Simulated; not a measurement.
# LaSi3, a composed functional: a self-consistent calculation at fixed positions

Program: an electronic-structure code (development build), plane waves with its own PAW datasets. The cell is a known structure type with other elements put in, then strained and with its atoms displaced. It was generated, and needn't be a real material.

## Input

Lengths are in Å, energies in eV and positions fractional. Keys for the starting density, mixing and convergence are left out.

```yaml
crystal:
  lattice:
    - [-0.012573, 3.89211, 0.003781]
    - [3.93852, -0.012573, 0.033506]
    - [1.92456, 1.935434, -4.456095]
  atoms:
    - { symbol: La, position: [0.990209, 0.966994, 0.019522] }
    - { symbol: Si, position: [0.741113, 0.208927, 0.544474] }
    - { symbol: Si, position: [0.256876, 0.772398, 0.491833] }
    - { symbol: Si, position: [0.517648, 0.494908, 0.974278] }
kpoints:
  mp_grid: { grid: [5, 5, 4], shift: [0.0, 0.0, 0.0] }
magnetization:
  spin_polarized: false
scf:
  occupations: { method: gaussian, width: 0.1631 }
  lower_state_search: "off"
hamiltonian:
  pseudopotentials: { kind: paw }
  xc: { exchange: pbe, correlation: lda }
basis:
  ecutwfc: 420
```

## Result

- Free energy: -8262.9345 eV per cell, -2065.7336 eV per atom (its zero depends on the PAW datasets)
- Energy extrapolated to zero smearing: -8262.9149 eV per cell
- Valence electrons: 23
- k-points at the start of the run: 51
- Spin: not polarised

Electrons near each atom are the smooth valence density's integral over a sphere (radii in Å: La 1.40, Si 1.40). The spheres may overlap, only waves up to 11 Å⁻¹ are summed, and the values aren't ionic charges.

| Atom | Electrons |
|---|---|
| La 1 | 8.71 |
| Si 2 | 3.40 |
| Si 3 | 3.37 |
| Si 4 | 3.45 |

Long-wave Fourier components of the smooth valence density, as its integral over the cell times exp(-iG·r), in electrons:

| h k l | d, Å | Re | Im |
|---|---|---|---|
| 0 0 1 | 4.474 | 4.61 | 0.03 |
| 0 1 0 | 3.627 | 4.35 | 1.10 |
| 0 1 1 | 3.582 | 3.59 | 0.17 |
| 1 0 0 | 3.572 | 3.52 | 0.51 |
| 1 0 1 | 3.566 | 3.28 | -0.35 |
| 1 -1 0 | 2.777 | 2.56 | -0.54 |
| 1 1 1 | 2.759 | 2.53 | 0.66 |
| 0 1 -1 | 2.398 | 1.58 | 0.81 |
| 1 -1 1 | 2.371 | 3.50 | -0.76 |
| 1 0 -1 | 2.370 | 2.18 | 0.58 |
| 1 0 2 | 2.365 | 2.21 | -0.59 |
| 1 1 0 | 2.363 | 3.47 | 0.64 |
| 0 1 2 | 2.358 | 1.90 | -0.24 |
| 1 -1 -1 | 2.348 | 3.45 | -0.12 |

This state isn't known to be the ground state.
